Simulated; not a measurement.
# As4BrO6K, a composed functional: a self-consistent calculation at fixed positions

Program: an electronic-structure code (development build), plane waves with its own PAW datasets. The cell is strained, with displaced atoms. It was generated, and needn't be a real material.

## Input

Lengths are in Å, energies in eV and positions fractional. Keys for the starting density, mixing and convergence are left out.

```yaml
crystal:
  lattice:
    - [2.687128, 4.57658, -0.009035]
    - [-2.654618, 4.55781, -0.020136]
    - [0.01893, -0.028721, 9.245154]
  atoms:
    - { symbol: As, position: [0.335867, 0.33039, 0.210712] }
    - { symbol: As, position: [0.682146, 0.666554, 0.202746] }
    - { symbol: As, position: [0.353638, 0.335425, 0.791387] }
    - { symbol: As, position: [0.664984, 0.671458, 0.792104] }
    - { symbol: Br, position: [0.006731, 0.989556, 0.000768] }
    - { symbol: O, position: [0.50641, 0.500258, 0.320863] }
    - { symbol: O, position: [0.495847, 0.002064, 0.321291] }
    - { symbol: O, position: [0.990494, 0.507885, 0.317285] }
    - { symbol: O, position: [0.017141, 0.485617, 0.680598] }
    - { symbol: O, position: [0.502309, 0.993097, 0.69285] }
    - { symbol: O, position: [0.483835, 0.514189, 0.682485] }
    - { symbol: K, position: [0.994932, 0.012328, 0.494077] }
kpoints:
  mp_grid: { grid: [4, 4, 2], shift: [0.5, 0.0, 0.5] }
magnetization:
  spin_polarized: false
scf:
  occupations: { method: fermi_dirac }
  lower_state_search: "off"
hamiltonian:
  pseudopotentials: { kind: paw }
  xc: { exchange: r2scan, correlation: pbesol }
basis:
  ecutwfc: 500
```

## Result

- Free energy: -27245.9135 eV per cell, -2270.4928 eV per atom (its zero depends on the PAW datasets)
- Energy extrapolated to zero smearing: -27245.9135 eV per cell
- Valence electrons: 112
- k-points at the start of the run: 16
- Spin: not polarised

Electrons near each atom are the smooth valence density's integral over a sphere (radii in Å: As 1.40, Br 1.40, O 0.95, K 1.40). The spheres may overlap, only waves up to 11 Å⁻¹ are summed, and the values aren't ionic charges.

| Atom | Electrons |
|---|---|
| As 1 | 14.72 |
| As 2 | 14.70 |
| As 3 | 15.05 |
| As 4 | 14.85 |
| Br 5 | 6.08 |
| O 6 | 5.73 |
| O 7 | 5.75 |
| O 8 | 5.79 |
| O 9 | 5.72 |
| O 10 | 5.86 |
| O 11 | 5.84 |
| K 12 | 7.78 |

Long-wave Fourier components of the smooth valence density, as its integral over the cell times exp(-iG·r), in electrons:

| h k l | d, Å | Re | Im |
|---|---|---|---|
| 0 0 1 | 9.245 | -1.27 | -0.04 |
| 1 0 0 | 4.625 | -23.9 | 0.76 |
| 0 0 2 | 4.622 | -50.9 | 0.82 |
| 0 1 0 | 4.597 | -23.0 | 0.36 |
| 1 1 0 | 4.567 | -23.0 | 0.94 |
| 1 0 1 | 4.137 | -3.07 | -1.82 |
| 1 0 -1 | 4.136 | -5.09 | 3.35 |
| 0 1 -1 | 4.127 | -2.89 | 1.31 |
| 0 1 1 | 4.105 | -3.90 | 1.02 |
| 1 1 -1 | 4.105 | -3.60 | -1.30 |
| 1 1 1 | 4.084 | -4.44 | 2.13 |
| 0 1 -2 | 3.271 | 31.3 | -1.09 |
| 1 0 2 | 3.270 | 32.9 | -1.44 |
| 1 0 -2 | 3.269 | 33.6 | 1.23 |

This state isn't known to be the ground state.
